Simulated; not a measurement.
# Zn2C2O8Ag4, a composed functional: a self-consistent calculation at fixed positions

Program: an electronic-structure code (development build), plane waves with its own PAW datasets. The cell is a known structure type with other elements put in, then strained and with its atoms displaced. It was generated, and needn't be a real material.

## Input

Lengths are in Å, energies in eV and positions fractional. Keys for the starting density, mixing and convergence are left out.

```yaml
crystal:
  lattice:
    - [6.557579, -0.003252, -0.012234]
    - [-0.002564, 5.162236, -0.008393]
    - [0.029452, -0.008295, 5.112966]
  atoms:
    - { symbol: Zn, position: [0.994771, 0.20653, 0.019459] }
    - { symbol: Zn, position: [0.519998, 0.771601, 0.488349] }
    - { symbol: C, position: [0.271982, 0.706791, 0.013925] }
    - { symbol: C, position: [0.761739, 0.282504, 0.558368] }
    - { symbol: O, position: [0.723665, 0.632935, 0.424957] }
    - { symbol: O, position: [0.212365, 0.446959, 0.891034] }
    - { symbol: Ag, position: [0.505217, 0.200759, 0.037735] }
    - { symbol: Ag, position: [0.984437, 0.818994, 0.471544] }
    - { symbol: O, position: [0.288594, 0.685849, 0.309831] }
    - { symbol: O, position: [0.786789, 0.280295, 0.766727] }
    - { symbol: Ag, position: [0.761399, 0.703506, 0.976008] }
    - { symbol: Ag, position: [0.250175, 0.299975, 0.518569] }
    - { symbol: O, position: [0.963335, 0.188139, 0.344453] }
    - { symbol: O, position: [0.457119, 0.781092, 0.866806] }
    - { symbol: O, position: [0.547839, 0.167132, 0.455031] }
    - { symbol: O, position: [0.047189, 0.880877, 0.942021] }
kpoints:
  mp_grid: { grid: [3, 4, 4], shift: [0.0, 0.0, 0.0] }
magnetization:
  spin_polarized: false
scf:
  occupations: { method: tetrahedron }
  lower_state_search: "off"
hamiltonian:
  pseudopotentials: { kind: paw }
  xc: { exchange: { rpbe: 0.67, slater: 0.33 }, correlation: pbesol }
basis:
  ecutwfc: 420
```

## Result

- Free energy: -41745.4459 eV per cell, -2609.0904 eV per atom (its zero depends on the PAW datasets)
- Valence electrons: 156
- k-points at the start of the run: 26
- Spin: not polarised

Electrons near each atom are the smooth valence density's integral over a sphere (radii in Å: Zn 1.40, C 1.06, O 0.95, Ag 1.40). The spheres may overlap, only waves up to 11 Å⁻¹ are summed, and the values aren't ionic charges.

| Atom | Electrons |
|---|---|
| Zn 1 | 13.02 |
| Zn 2 | 13.32 |
| C 3 | 4.15 |
| C 4 | 5.35 |
| O 5 | 5.88 |
| O 6 | 5.74 |
| Ag 7 | 18.05 |
| Ag 8 | 18.44 |
| O 9 | 5.76 |
| O 10 | 6.32 |
| Ag 11 | 18.20 |
| Ag 12 | 18.33 |
| O 13 | 5.78 |
| O 14 | 5.77 |
| O 15 | 5.68 |
| O 16 | 5.68 |

Long-wave Fourier components of the smooth valence density, as its integral over the cell times exp(-iG·r), in electrons:

| h k l | d, Å | Re | Im |
|---|---|---|---|
| 1 0 0 | 6.558 | 1.46 | 3.81 |
| 0 1 0 | 5.162 | 2.66 | 0.93 |
| 0 0 1 | 5.113 | -1.88 | -2.44 |
| 1 -1 0 | 4.058 | 21.1 | -0.96 |
| 1 1 0 | 4.054 | -11.9 | 8.20 |
| 1 0 1 | 4.040 | -6.49 | 11.6 |
| 1 0 -1 | 4.025 | -2.05 | 12.8 |
| 0 1 -1 | 3.639 | -0.84 | -1.55 |
| 0 1 1 | 3.627 | 1.44 | -10.5 |
| 2 0 0 | 3.279 | 11.9 | 2.73 |
| 1 -1 1 | 3.186 | -10.8 | -5.10 |
| 1 1 -1 | 3.177 | -3.14 | 0.05 |
| 1 1 1 | 3.176 | 2.89 | -6.92 |
| 1 -1 -1 | 3.171 | -4.41 | -3.80 |

This state isn't known to be the ground state.
